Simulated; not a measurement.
# Zn6Si2N8, r2SCAN: a self-consistent calculation at fixed positions

Program: an electronic-structure code (development build), plane waves with its own PAW datasets. The cell is a known structure type with other elements put in, at an estimated volume. It was generated, and needn't be a real material.

## Input

Lengths are in Å, energies in eV and positions fractional. Keys for the starting density, mixing and convergence are left out.

```yaml
crystal:
  lattice:
    - [6.616439, 0.0, 0.0]
    - [0.0, 5.731418, 0.0]
    - [0.0, 0.0, 5.366196]
  atoms:
    - { symbol: Zn, position: [0.2512, 0.8455, 0.6592] }
    - { symbol: Zn, position: [0.2488, 0.1545, 0.1592] }
    - { symbol: Zn, position: [0.7488, 0.8455, 0.6592] }
    - { symbol: Zn, position: [0.7512, 0.1545, 0.1592] }
    - { symbol: Zn, position: [0.0, 0.3205, 0.6775] }
    - { symbol: Zn, position: [0.5, 0.6795, 0.1775] }
    - { symbol: Si, position: [0.0, 0.674, 0.16] }
    - { symbol: Si, position: [0.5, 0.326, 0.66] }
    - { symbol: "N", position: [0.752, 0.842, 0.025] }
    - { symbol: "N", position: [0.748, 0.158, 0.525] }
    - { symbol: "N", position: [0.248, 0.842, 0.025] }
    - { symbol: "N", position: [0.252, 0.158, 0.525] }
    - { symbol: "N", position: [0.0, 0.295, 0.104] }
    - { symbol: "N", position: [0.5, 0.705, 0.604] }
    - { symbol: "N", position: [0.0, 0.68, 0.59] }
    - { symbol: "N", position: [0.5, 0.32, 0.09] }
kpoints:
  mp_grid: { grid: [3, 3, 4], shift: [0.5, 0.5, 0.5] }
magnetization:
  spin_polarized: false
scf:
  occupations: { method: fermi_dirac }
  lower_state_search: "off"
hamiltonian:
  pseudopotentials: { kind: paw }
  xc: r2scan
basis:
  ecutwfc: 500
```

## Result

- Free energy: -24304.4359 eV per cell, -1519.0272 eV per atom (its zero depends on the PAW datasets)
- Energy extrapolated to zero smearing: -24304.2815 eV per cell
- Valence electrons: 120
- k-points at the start of the run: 8
- Spin: not polarised

Electrons near each atom are the smooth valence density's integral over a sphere (radii in Å: Zn 1.40, Si 1.40, N 1.02). The spheres may overlap, only waves up to 11 Å⁻¹ are summed, and the values aren't ionic charges.

| Atom | Electrons |
|---|---|
| Zn 1 | 12.24 |
| Zn 2 | 12.24 |
| Zn 3 | 12.24 |
| Zn 4 | 12.24 |
| Zn 5 | 11.34 |
| Zn 6 | 11.34 |
| Si 7 | 3.10 |
| Si 8 | 3.10 |
| N 9 | 4.82 |
| N 10 | 4.82 |
| N 11 | 4.82 |
| N 12 | 4.82 |
| N 13 | 4.80 |
| N 14 | 4.80 |
| N 15 | 4.72 |
| N 16 | 4.72 |

Long-wave Fourier components of the smooth valence density, as its integral over the cell times exp(-iG·r), in electrons:

| h k l | d, Å | Re | Im |
|---|---|---|---|
| 0 1 0 | 5.731 | 16.0 | 0.00 |
| 1 1 0 | 4.332 | 0.00 | -14.9 |
| 1 -1 0 | 4.332 | 0.00 | 14.9 |
| 1 0 1 | 4.168 | -6.66 | 13.5 |
| 1 0 -1 | 4.168 | -6.66 | -13.5 |
| 0 1 1 | 3.917 | -15.0 | -6.71 |
| 0 1 -1 | 3.917 | 15.0 | -6.71 |
| 1 1 1 | 3.371 | 4.03 | -6.45 |
| 1 1 -1 | 3.371 | 4.03 | 6.45 |
| 1 -1 1 | 3.371 | 4.03 | -6.45 |
| 1 -1 -1 | 3.371 | 4.03 | 6.45 |
| 2 0 0 | 3.308 | -15.4 | 0.00 |
| 0 2 0 | 2.866 | -38.3 | 0.00 |
| 2 1 0 | 2.865 | -38.1 | 0.00 |

This state isn't known to be the ground state.
